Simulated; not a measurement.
# Dy4In2Ge4, PBE: a self-consistent calculation at fixed positions

Program: an electronic-structure code (development build), plane waves with its own PAW datasets. The cell matches entry 4000652 of the Crystallography Open Database, at 0.990 times its volume per atom.

## Input

Lengths are in Å, energies in eV and positions fractional. Keys for the starting density, mixing and convergence are left out.

```yaml
crystal:
  lattice:
    - [7.271736, 0.0, 0.0]
    - [0.0, 7.271736, 0.0]
    - [0.0, 0.0, 4.155477]
  atoms:
    - { symbol: Dy, position: [0.17813, 0.67813, 0.5] }
    - { symbol: Dy, position: [0.32187, 0.17813, 0.5] }
    - { symbol: Dy, position: [0.82187, 0.32187, 0.5] }
    - { symbol: Dy, position: [0.67813, 0.82187, 0.5] }
    - { symbol: In, position: [0.0, 0.0, 0.0] }
    - { symbol: In, position: [0.5, 0.5, 0.0] }
    - { symbol: Ge, position: [0.37847, 0.87847, 0.0] }
    - { symbol: Ge, position: [0.12153, 0.37847, 0.0] }
    - { symbol: Ge, position: [0.62153, 0.12153, 0.0] }
    - { symbol: Ge, position: [0.87847, 0.62153, 0.0] }
kpoints:
  mp_grid: { grid: [3, 3, 4], shift: [0.5, 0.5, 0.5] }
magnetization:
  spin_polarized: false
scf:
  occupations: { method: fermi_dirac, width: 0.0852 }
  lower_state_search: "off"
hamiltonian:
  pseudopotentials: { kind: paw }
  xc: pbe
basis:
  ecutwfc: 420
```

## Result

- Free energy: -70789.3311 eV per cell, -7078.9331 eV per atom (its zero depends on the PAW datasets)
- Energy extrapolated to zero smearing: -70788.0709 eV per cell
- Valence electrons: 162
- k-points at the start of the run: 6
- Spin: not polarised

Electrons near each atom are the smooth valence density's integral over a sphere (radii in Å: Dy 1.40, In 1.40, Ge 1.40). The spheres may overlap, only waves up to 11 Å⁻¹ are summed, and the values aren't ionic charges.

| Atom | Electrons |
|---|---|
| Dy 1 | 17.96 |
| Dy 2 | 17.96 |
| Dy 3 | 17.96 |
| Dy 4 | 17.96 |
| In 5 | 11.44 |
| In 6 | 11.44 |
| Ge 7 | 13.14 |
| Ge 8 | 13.14 |
| Ge 9 | 13.14 |
| Ge 10 | 13.14 |

Long-wave Fourier components of the smooth valence density, as its integral over the cell times exp(-iG·r), in electrons:

| h k l | d, Å | Re | Im |
|---|---|---|---|
| 1 1 0 | 5.142 | -17.0 | 0.00 |
| 1 -1 0 | 5.142 | -17.0 | 0.00 |
| 0 0 1 | 4.155 | 2.94 | 0.00 |
| 0 2 0 | 3.636 | -16.0 | 0.00 |
| 2 0 0 | 3.636 | -16.0 | 0.00 |
| 1 2 0 | 3.252 | -9.58 | 0.00 |
| 1 -2 0 | 3.252 | 9.58 | 0.00 |
| 2 1 0 | 3.252 | 9.58 | 0.00 |
| 2 -1 0 | 3.252 | -9.58 | 0.00 |
| 1 1 1 | 3.232 | 5.18 | 0.00 |
| 1 1 -1 | 3.232 | 5.18 | 0.00 |
| 1 -1 1 | 3.232 | 5.18 | 0.00 |
| 1 -1 -1 | 3.232 | 5.18 | 0.00 |
| 0 2 1 | 2.736 | 44.6 | 0.00 |

This state isn't known to be the ground state.
